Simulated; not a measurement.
# Pb2Ag2Br2O2, PBE: a self-consistent calculation at fixed positions

Program: an electronic-structure code (development build), plane waves with its own PAW datasets. The cell is strained, with displaced atoms. It was generated, and needn't be a real material.

## Input

Lengths are in Å, energies in eV and positions fractional. Keys for the starting density, mixing and convergence are left out.

```yaml
crystal:
  lattice:
    - [4.001257, -0.07744, 0.083592]
    - [-0.07744, 4.017672, -0.110395]
    - [0.232445, -0.306977, 11.250377]
  atoms:
    - { symbol: Pb, position: [0.255201, 0.231821, 0.882801] }
    - { symbol: Pb, position: [0.734294, 0.775267, 0.112972] }
    - { symbol: Ag, position: [0.218114, 0.271794, 0.343735] }
    - { symbol: Ag, position: [0.723423, 0.782674, 0.663061] }
    - { symbol: Br, position: [0.259923, 0.273153, 0.599232] }
    - { symbol: Br, position: [0.72768, 0.746945, 0.399388] }
    - { symbol: O, position: [0.754275, 0.227916, 0.002849] }
    - { symbol: O, position: [0.221047, 0.756176, 0.002613] }
kpoints:
  mp_grid: { grid: [5, 5, 2], shift: [0.5, 0.0, 0.5] }
magnetization:
  spin_polarized: false
scf:
  occupations: { method: fermi_dirac, width: 0.0887 }
  lower_state_search: "off"
hamiltonian:
  pseudopotentials: { kind: paw }
  xc: pbe
basis:
  ecutwfc: 420
```

## Result

- Free energy: -45694.2655 eV per cell, -5711.7832 eV per atom (its zero depends on the PAW datasets)
- Energy extrapolated to zero smearing: -45694.2643 eV per cell
- Valence electrons: 92
- k-points at the start of the run: 25
- Spin: not polarised

Electrons near each atom are the smooth valence density's integral over a sphere (radii in Å: Pb 1.40, Ag 1.40, Br 1.40, O 0.95). The spheres may overlap, only waves up to 11 Å⁻¹ are summed, and the values aren't ionic charges.

| Atom | Electrons |
|---|---|
| Pb 1 | 11.89 |
| Pb 2 | 11.96 |
| Ag 3 | 17.84 |
| Ag 4 | 17.82 |
| Br 5 | 6.07 |
| Br 6 | 6.07 |
| O 7 | 5.58 |
| O 8 | 5.58 |

Long-wave Fourier components of the smooth valence density, as its integral over the cell times exp(-iG·r), in electrons:

| h k l | d, Å | Re | Im |
|---|---|---|---|
| 0 0 1 | 11.231 | 1.29 | 0.42 |
| 0 0 2 | 5.615 | 3.43 | 0.30 |
| 0 1 0 | 4.011 | 3.80 | -0.13 |
| 1 0 0 | 3.997 | -0.59 | 0.11 |
| 0 1 -1 | 3.843 | 10.1 | -2.90 |
| 1 0 1 | 3.814 | -6.69 | -3.19 |
| 0 0 3 | 3.744 | 30.9 | -2.74 |
| 1 0 -1 | 3.719 | 7.60 | 4.59 |
| 0 1 1 | 3.715 | -4.49 | 4.36 |
| 0 1 -2 | 3.350 | -33.7 | 3.58 |
| 1 0 2 | 3.319 | 34.7 | 4.12 |
| 1 0 -2 | 3.196 | -32.6 | -5.26 |
| 0 1 2 | 3.184 | 33.5 | -4.56 |
| 1 -1 0 | 2.885 | 33.7 | 9.64 |

This state isn't known to be the ground state.
